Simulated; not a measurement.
# Ni8Lu, r2SCAN: a self-consistent calculation at fixed positions

Program: an electronic-structure code (development build), plane waves with its own PAW datasets. The system is an isolated atom, molecule or cluster in a periodic box.

## Input

Lengths are in Å, energies in eV and positions fractional. Keys for the starting density, mixing and convergence are left out.

```yaml
crystal:
  lattice:
    - [12.586295, 0.0, 0.0]
    - [0.0, 12.730046, 0.0]
    - [0.0, 0.0, 13.332439]
  atoms:
    - { symbol: Ni, position: [0.403188339, 0.317015145, 0.560930036] }
    - { symbol: Lu, position: [0.500462824, 0.509008428, 0.498110709] }
    - { symbol: Ni, position: [0.646305669, 0.330694671, 0.481552043] }
    - { symbol: Ni, position: [0.434878492, 0.517800433, 0.697308401] }
    - { symbol: Ni, position: [0.679364139, 0.543856954, 0.612131779] }
    - { symbol: Ni, position: [0.320635861, 0.463080973, 0.390920797] }
    - { symbol: Ni, position: [0.552243074, 0.485246484, 0.302691599] }
    - { symbol: Ni, position: [0.364620754, 0.670791743, 0.522672847] }
    - { symbol: Ni, position: [0.590874963, 0.682984855, 0.43367681] }
kpoints:
  mp_grid: { grid: [1, 1, 1], shift: [0.0, 0.0, 0.0] }
magnetization:
  spin_polarized: false
scf:
  occupations: { method: fermi_dirac }
  lower_state_search: "off"
hamiltonian:
  pseudopotentials: { kind: paw }
  xc: r2scan
total_charge: -1
basis:
  ecutwfc: 500
```

## Result

- Free energy: -61480.3265 eV per cell, -6831.1474 eV per atom (its zero depends on the PAW datasets)
- Energy extrapolated to zero smearing: -61479.7728 eV per cell
- Valence electrons: 170
- k-points at the start of the run: 1
- Spin: not polarised

Electrons near each atom are the smooth valence density's integral over a sphere (radii in Å: Ni 1.38, Lu 1.40). The spheres may overlap, only waves up to 11 Å⁻¹ are summed, and the values aren't ionic charges.

| Atom | Electrons |
|---|---|
| Ni 1 | 16.97 |
| Lu 2 | 22.91 |
| Ni 3 | 16.95 |
| Ni 4 | 16.99 |
| Ni 5 | 16.99 |
| Ni 6 | 17.01 |
| Ni 7 | 17.02 |
| Ni 8 | 17.02 |
| Ni 9 | 17.05 |

Long-wave Fourier components of the smooth valence density, as its integral over the cell times exp(-iG·r), in electrons:

| h k l | d, Å | Re | Im |
|---|---|---|---|
| 0 0 1 | 13.332 | -131 | -0.11 |
| 0 1 0 | 12.730 | -126 | 2.54 |
| 1 0 0 | 12.586 | -125 | -1.04 |
| 0 1 1 | 9.207 | 90.4 | -1.57 |
| 0 1 -1 | 9.207 | 91.4 | -1.98 |
| 1 0 1 | 9.152 | 97.1 | 1.22 |
| 1 0 -1 | 9.152 | 91.8 | -0.47 |
| 1 1 0 | 8.950 | 92.2 | -1.97 |
| 1 -1 0 | 8.950 | 93.5 | 4.25 |
| 1 1 1 | 7.431 | -66.3 | 1.42 |
| 1 1 -1 | 7.431 | -67.6 | 2.83 |
| 1 -1 1 | 7.431 | -59.0 | -3.83 |
| 1 -1 -1 | 7.431 | -69.1 | -2.11 |
| 0 0 2 | 6.666 | 58.4 | 0.35 |

This state isn't known to be the ground state.
